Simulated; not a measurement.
# N2SbSm2, PBE +U: a self-consistent calculation at fixed positions

Program: an electronic-structure code (development build), plane waves with its own PAW datasets. The cell is a known structure type with other elements put in, then strained and with its atoms displaced. It was generated, and needn't be a real material.

## Input

Lengths are in Å, energies in eV and positions fractional. Keys for the starting density, mixing and convergence are left out.

```yaml
crystal:
  lattice:
    - [-0.009621, 3.97546, 0.022327]
    - [3.978963, -0.009621, 0.007156]
    - [1.97268, 1.945505, -6.69407]
  atoms:
    - { symbol: "N", position: [0.275824, 0.748376, 0.495353] }
    - { symbol: "N", position: [0.703686, 0.248536, 0.51714] }
    - { symbol: Sb, position: [0.996991, 0.053962, 0.972443] }
    - { symbol: Sm, position: [0.334386, 0.372383, 0.305121], spin: 5.0 }
    - { symbol: Sm, position: [0.590405, 0.656058, 0.712852], spin: -5.0 }
kpoints:
  mp_grid: { grid: [5, 5, 3], shift: [0.5, 0.5, 0.5] }
magnetization:
  spin_polarized: true
scf:
  occupations: { method: methfessel_paxton, width: 0.0482 }
hamiltonian:
  pseudopotentials: { kind: paw }
  xc: pbe
  hubbard: { projectors: atomic, sites: [{ species: Sm, l: f, u_eff: 6.11 }] }
basis:
  ecutwfc: 420
```

## Result

- Free energy: -23740.8597 eV per cell, -4748.1719 eV per atom (its zero depends on the PAW datasets)
- Energy extrapolated to zero smearing: -23740.8599 eV per cell
- Valence electrons: 57
- k-points at the start of the run: 38
- Spin: collinear
- Total spin moment of the cell: about 0.5 μB

Electrons near each atom are the smooth valence density's integral over a sphere (radii in Å: N 1.02, Sb 1.40, Sm 1.40). The spheres may overlap, only waves up to 11 Å⁻¹ are summed, and the values aren't ionic charges. The spin moments are the program's own, from other spheres that don't overlap.

| Atom | Electrons | Spin moment, μB |
|---|---|---|
| N 1 | 4.69 | 0.17 |
| N 2 | 4.65 | 0.25 |
| Sb 3 | 13.08 | -0.02 |
| Sm 4 | 13.67 | 4.90 |
| Sm 5 | 13.75 | -4.84 |

Long-wave Fourier components of the smooth valence density, as its integral over the cell times exp(-iG·r), in electrons:

| h k l | d, Å | Re | Im |
|---|---|---|---|
| 0 0 1 | 6.708 | -4.25 | 3.12 |
| 1 0 0 | 3.823 | -5.38 | -3.34 |
| 0 1 0 | 3.818 | -3.11 | -2.34 |
| 0 1 1 | 3.811 | -0.70 | -0.08 |
| 1 0 1 | 3.800 | 1.55 | 0.19 |
| 0 0 2 | 3.354 | 0.64 | 4.52 |
| 1 0 -1 | 2.988 | 25.3 | 3.28 |
| 0 1 -1 | 2.978 | 23.0 | -4.86 |
| 0 1 2 | 2.967 | 23.7 | -3.15 |
| 1 0 2 | 2.955 | 23.9 | 5.14 |
| 1 -1 0 | 2.819 | 16.7 | 7.76 |
| 1 1 1 | 2.805 | 17.6 | -0.02 |
| 1 -1 -1 | 2.604 | 10.6 | 0.84 |
| 1 1 0 | 2.598 | 11.4 | -2.25 |

This state isn't known to be the ground state. An open f shell has many self-consistent states, and a run often ends in a higher one.
